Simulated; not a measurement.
# Nb2FeBa3O9, r2SCAN: a self-consistent calculation at fixed positions

Program: an electronic-structure code (development build), plane waves with its own PAW datasets. The cell is a known structure type with other elements put in, at an estimated volume. It was generated, and needn't be a real material.

## Input

Lengths are in Å, energies in eV and positions fractional. Keys for the starting density, mixing and convergence are left out.

```yaml
crystal:
  lattice:
    - [2.907987, 5.036769, 0.0]
    - [-2.907977, 5.036769, 0.0]
    - [0.0, 0.0, 7.14795]
  atoms:
    - { symbol: Nb, position: [0.3333, 0.3334, 0.174] }
    - { symbol: Nb, position: [0.6667, 0.6666, 0.826] }
    - { symbol: Fe, position: [0.0, 0.0, 0.5] }
    - { symbol: Ba, position: [0.0, 0.0, 0.0] }
    - { symbol: Ba, position: [0.3333, 0.3334, 0.6659] }
    - { symbol: Ba, position: [0.6667, 0.6666, 0.3341] }
    - { symbol: O, position: [0.5, 0.5, 0.0] }
    - { symbol: O, position: [0.0, 0.5, 0.0] }
    - { symbol: O, position: [0.5, 0.0, 0.0] }
    - { symbol: O, position: [0.1732, 0.1732, 0.3216] }
    - { symbol: O, position: [0.6536, 0.1732, 0.3216] }
    - { symbol: O, position: [0.1732, 0.6536, 0.3216] }
    - { symbol: O, position: [0.3464, 0.8268, 0.6784] }
    - { symbol: O, position: [0.8268, 0.8268, 0.6784] }
    - { symbol: O, position: [0.8268, 0.3464, 0.6784] }
kpoints:
  mp_grid: { grid: [4, 4, 3], shift: [0.0, 0.0, 0.0] }
magnetization:
  spin_polarized: false
scf:
  occupations: { method: cold, width: 0.0132 }
  lower_state_search: "off"
hamiltonian:
  pseudopotentials: { kind: paw }
  xc: r2scan
basis:
  ecutwfc: 500
```

## Result

- Free energy: -36643.6169 eV per cell, -2442.9078 eV per atom (its zero depends on the PAW datasets)
- Energy extrapolated to zero smearing: -36643.6169 eV per cell
- Valence electrons: 126
- k-points at the start of the run: 17
- Spin: not polarised

Electrons near each atom are the smooth valence density's integral over a sphere (radii in Å: Nb 1.40, Fe 1.40, Ba 1.40, O 0.95). The spheres may overlap, only waves up to 11 Å⁻¹ are summed, and the values aren't ionic charges.

| Atom | Electrons |
|---|---|
| Nb 1 | 12.01 |
| Nb 2 | 12.01 |
| Fe 3 | 15.39 |
| Ba 4 | 7.38 |
| Ba 5 | 7.37 |
| Ba 6 | 7.37 |
| O 7 | 5.76 |
| O 8 | 5.76 |
| O 9 | 5.76 |
| O 10 | 5.74 |
| O 11 | 5.74 |
| O 12 | 5.74 |
| O 13 | 5.74 |
| O 14 | 5.74 |
| O 15 | 5.74 |

Long-wave Fourier components of the smooth valence density, as its integral over the cell times exp(-iG·r), in electrons:

| h k l | d, Å | Re | Im |
|---|---|---|---|
| 0 0 1 | 7.148 | -2.36 | 0.00 |
| 1 0 0 | 5.037 | 2.55 | 0.00 |
| 1 1 0 | 5.037 | 2.55 | 0.00 |
| 0 1 0 | 5.037 | 2.54 | 0.00 |
| 1 0 1 | 4.117 | -30.1 | 0.00 |
| 1 0 -1 | 4.117 | -1.52 | 0.00 |
| 1 1 1 | 4.117 | -1.52 | 0.00 |
| 1 1 -1 | 4.117 | -30.1 | 0.00 |
| 0 1 1 | 4.117 | -30.1 | 0.00 |
| 0 1 -1 | 4.117 | -1.53 | 0.00 |
| 0 0 2 | 3.574 | -0.25 | 0.00 |
| 1 0 2 | 2.915 | 6.01 | 0.00 |
| 1 0 -2 | 2.915 | 20.5 | 0.00 |
| 1 1 2 | 2.915 | 20.5 | 0.00 |

This state isn't known to be the ground state.
